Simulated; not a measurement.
# Se4O2, a composed functional: a self-consistent calculation at fixed positions

Program: an electronic-structure code (development build), plane waves with its own PAW datasets. The cell is a known structure type with other elements put in, then strained and with its atoms displaced. It was generated, and needn't be a real material.

## Input

Lengths are in Å, energies in eV and positions fractional. Keys for the starting density, mixing and convergence are left out.

```yaml
crystal:
  lattice:
    - [3.661212, -0.013717, 0.0003]
    - [-0.013717, 3.661004, 0.015768]
    - [0.000613, 0.032217, 7.473777]
  atoms:
    - { symbol: Se, position: [0.008048, 0.013397, 0.999825] }
    - { symbol: Se, position: [0.502147, 0.466571, 0.992332] }
    - { symbol: Se, position: [0.492971, 0.004283, 0.633397] }
    - { symbol: Se, position: [0.982722, 0.504082, 0.375634] }
    - { symbol: O, position: [0.497757, 0.022354, 0.275481] }
    - { symbol: O, position: [0.016155, 0.493252, 0.726581] }
kpoints:
  mp_grid: { grid: [5, 5, 3], shift: [0.5, 0.0, 0.5] }
magnetization:
  spin_polarized: false
scf:
  occupations: { method: fermi_dirac }
  lower_state_search: "off"
hamiltonian:
  pseudopotentials: { kind: paw }
  xc: { exchange: { rpbe: 0.37, slater: 0.63 }, correlation: lyp }
basis:
  ecutwfc: 420
```

## Result

- Free energy: -22673.7900 eV per cell, -3778.9650 eV per atom (its zero depends on the PAW datasets)
- Energy extrapolated to zero smearing: -22673.6794 eV per cell
- Valence electrons: 76
- k-points at the start of the run: 38
- Spin: not polarised

Electrons near each atom are the smooth valence density's integral over a sphere (radii in Å: Se 1.40, O 0.95). The spheres may overlap, only waves up to 11 Å⁻¹ are summed, and the values aren't ionic charges.

| Atom | Electrons |
|---|---|
| Se 1 | 14.91 |
| Se 2 | 14.91 |
| Se 3 | 14.45 |
| Se 4 | 14.43 |
| O 5 | 5.28 |
| O 6 | 5.30 |

Long-wave Fourier components of the smooth valence density, as its integral over the cell times exp(-iG·r), in electrons:

| h k l | d, Å | Re | Im |
|---|---|---|---|
| 0 0 1 | 7.474 | 7.39 | 1.31 |
| 0 0 2 | 3.737 | 13.7 | 1.39 |
| 1 0 0 | 3.661 | -0.10 | -0.23 |
| 0 1 0 | 3.661 | 0.20 | -4.41 |
| 0 1 1 | 3.299 | 0.75 | 3.62 |
| 1 0 1 | 3.288 | 1.26 | -8.67 |
| 1 0 -1 | 3.288 | -1.97 | 6.91 |
| 0 1 -1 | 3.276 | 0.53 | -9.98 |
| 0 1 2 | 2.626 | -1.00 | -20.2 |
| 1 0 2 | 2.615 | -0.46 | 16.2 |
| 1 0 -2 | 2.615 | 2.72 | -16.0 |
| 0 1 -2 | 2.604 | -0.64 | 15.8 |
| 1 -1 0 | 2.599 | -7.76 | -3.87 |
| 1 1 0 | 2.579 | -7.88 | 0.34 |

This state isn't known to be the ground state.
